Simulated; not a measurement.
# K2ScF6Ca, a composed functional: a self-consistent calculation at fixed positions

Program: an electronic-structure code (development build), plane waves with its own PAW datasets. The cell is a known structure type with other elements put in, at an estimated volume. It was generated, and needn't be a real material.

## Input

Lengths are in Å, energies in eV and positions fractional. Keys for the starting density, mixing and convergence are left out.

```yaml
crystal:
  lattice:
    - [0.0, 4.281615, 4.281615]
    - [4.281615, 0.0, 4.281615]
    - [4.281615, 4.281615, 0.0]
  atoms:
    - { symbol: K, position: [0.25, 0.25, 0.25] }
    - { symbol: K, position: [0.75, 0.75, 0.75] }
    - { symbol: Sc, position: [0.0, 0.0, 0.0] }
    - { symbol: F, position: [0.7658, 0.2342, 0.2342] }
    - { symbol: F, position: [0.2342, 0.7658, 0.2342] }
    - { symbol: F, position: [0.2342, 0.7658, 0.7658] }
    - { symbol: F, position: [0.7658, 0.2342, 0.7658] }
    - { symbol: F, position: [0.2342, 0.2342, 0.7658] }
    - { symbol: F, position: [0.7658, 0.7658, 0.2342] }
    - { symbol: Ca, position: [0.5, 0.5, 0.5] }
kpoints:
  mp_grid: { grid: [4, 4, 4], shift: [0.0, 0.0, 0.0] }
magnetization:
  spin_polarized: false
scf:
  occupations: { method: fermi_dirac }
  lower_state_search: "off"
hamiltonian:
  pseudopotentials: { kind: paw }
  xc: { exchange: r2scan, correlation: pbe }
basis:
  ecutwfc: 500
```

## Result

- Free energy: -11923.0949 eV per cell, -1192.3095 eV per atom (its zero depends on the PAW datasets)
- Energy extrapolated to zero smearing: -11923.0178 eV per cell
- Valence electrons: 81
- k-points at the start of the run: 8
- Spin: not polarised

Electrons near each atom are the smooth valence density's integral over a sphere (radii in Å: K 1.40, Sc 1.40, F 0.96, Ca 1.40). The spheres may overlap, only waves up to 11 Å⁻¹ are summed, and the values aren't ionic charges.

| Atom | Electrons |
|---|---|
| K 1 | 7.82 |
| K 2 | 7.82 |
| Sc 3 | 10.38 |
| F 4 | 6.79 |
| F 5 | 6.79 |
| F 6 | 6.79 |
| F 7 | 6.79 |
| F 8 | 6.79 |
| F 9 | 6.79 |
| Ca 10 | 8.58 |

Long-wave Fourier components of the smooth valence density, as its integral over the cell times exp(-iG·r), in electrons:

| h k l | d, Å | Re | Im |
|---|---|---|---|
| 0 0 1 | 4.944 | 4.77 | 0.00 |
| 0 1 0 | 4.944 | 4.77 | 0.00 |
| 1 0 0 | 4.944 | 4.77 | 0.00 |
| 1 1 1 | 4.944 | 4.77 | 0.00 |
| 0 1 1 | 4.282 | 15.1 | 0.00 |
| 1 0 1 | 4.282 | 15.1 | 0.00 |
| 1 1 0 | 4.282 | 15.1 | 0.00 |
| 0 1 -1 | 3.028 | 11.5 | 0.00 |
| 1 0 -1 | 3.028 | 11.5 | 0.00 |
| 1 1 2 | 3.028 | 11.5 | 0.00 |
| 1 2 1 | 3.028 | 11.5 | 0.00 |
| 1 -1 0 | 3.028 | 11.5 | 0.00 |
| 2 1 1 | 3.028 | 11.5 | 0.00 |
| 1 1 -1 | 2.582 | -0.35 | 0.00 |

This state isn't known to be the ground state.
